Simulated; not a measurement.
# B10Os2Sb4, r2SCAN: a self-consistent calculation at fixed positions

Program: an electronic-structure code (development build), plane waves with its own PAW datasets. The cell is a known structure type with other elements put in, then strained and with its atoms displaced. It was generated, and needn't be a real material.

## Input

Lengths are in Å, energies in eV and positions fractional. Keys for the starting density, mixing and convergence are left out.

```yaml
crystal:
  lattice:
    - [-0.027355, 0.028038, 4.825401]
    - [4.780084, -4.801011, 2.358047]
    - [4.77993, 4.773501, -2.412026]
  atoms:
    - { symbol: B, position: [0.183768, 0.887516, 0.292829] }
    - { symbol: B, position: [0.104946, 0.699076, 0.856165] }
    - { symbol: B, position: [0.795122, 0.162425, 0.727679] }
    - { symbol: B, position: [0.957196, 0.313678, 0.159564] }
    - { symbol: B, position: [0.306353, 0.293096, 0.866273] }
    - { symbol: B, position: [0.51846, 0.862962, 0.72747] }
    - { symbol: B, position: [0.73242, 0.717232, 0.153033] }
    - { symbol: B, position: [0.529374, 0.157638, 0.302382] }
    - { symbol: B, position: [0.807977, 0.475851, 0.482421] }
    - { symbol: B, position: [0.253613, 0.514198, 0.476678] }
    - { symbol: Os, position: [0.20238, 0.993106, 0.970672] }
    - { symbol: Os, position: [0.719476, 0.010618, 0.009706] }
    - { symbol: Sb, position: [0.66652, 0.471232, 0.811259] }
    - { symbol: Sb, position: [0.148931, 0.208925, 0.470067] }
    - { symbol: Sb, position: [0.447753, 0.488439, 0.207843] }
    - { symbol: Sb, position: [0.876238, 0.837606, 0.454944] }
kpoints:
  mp_grid: { grid: [4, 3, 3], shift: [0.5, 0.5, 0.5] }
magnetization:
  spin_polarized: false
scf:
  occupations: { method: fermi_dirac }
  lower_state_search: "off"
hamiltonian:
  pseudopotentials: { kind: paw }
  xc: r2scan
basis:
  ecutwfc: 500
```

## Result

- Free energy: -50327.3805 eV per cell, -3145.4613 eV per atom (its zero depends on the PAW datasets)
- Energy extrapolated to zero smearing: -50327.2407 eV per cell
- Valence electrons: 122
- k-points at the start of the run: 18
- Spin: not polarised

Electrons near each atom are the smooth valence density's integral over a sphere (radii in Å: B 1.15, Os 1.40, Sb 1.40). The spheres may overlap, only waves up to 11 Å⁻¹ are summed, and the values aren't ionic charges.

| Atom | Electrons |
|---|---|
| B 1 | 2.47 |
| B 2 | 2.24 |
| B 3 | 2.56 |
| B 4 | 2.50 |
| B 5 | 2.35 |
| B 6 | 2.31 |
| B 7 | 2.48 |
| B 8 | 2.47 |
| B 9 | 2.74 |
| B 10 | 2.53 |
| Os 11 | 15.04 |
| Os 12 | 15.11 |
| Sb 13 | 13.17 |
| Sb 14 | 13.44 |
| Sb 15 | 13.33 |
| Sb 16 | 13.24 |

Long-wave Fourier components of the smooth valence density, as its integral over the cell times exp(-iG·r), in electrons:

| h k l | d, Å | Re | Im |
|---|---|---|---|
| 0 1 0 | 6.794 | 10.7 | -5.94 |
| 0 0 1 | 6.755 | 9.60 | -5.74 |
| 0 1 -1 | 4.801 | 8.74 | 0.26 |
| 0 1 1 | 4.780 | 11.8 | 0.97 |
| 1 0 0 | 4.331 | 0.32 | 5.29 |
| 1 0 -1 | 4.327 | -8.17 | 2.86 |
| 1 1 -1 | 4.291 | 1.62 | -3.13 |
| 1 1 0 | 4.288 | 8.76 | -0.80 |
| 0 2 0 | 3.397 | 22.7 | 9.15 |
| 0 0 2 | 3.378 | 17.1 | 14.9 |
| 1 -1 0 | 3.235 | 26.8 | -5.15 |
| 1 -1 -1 | 3.230 | -21.5 | 6.46 |
| 1 0 1 | 3.210 | -21.0 | 4.62 |
| 1 0 -2 | 3.205 | 22.3 | -12.2 |

This state isn't known to be the ground state.
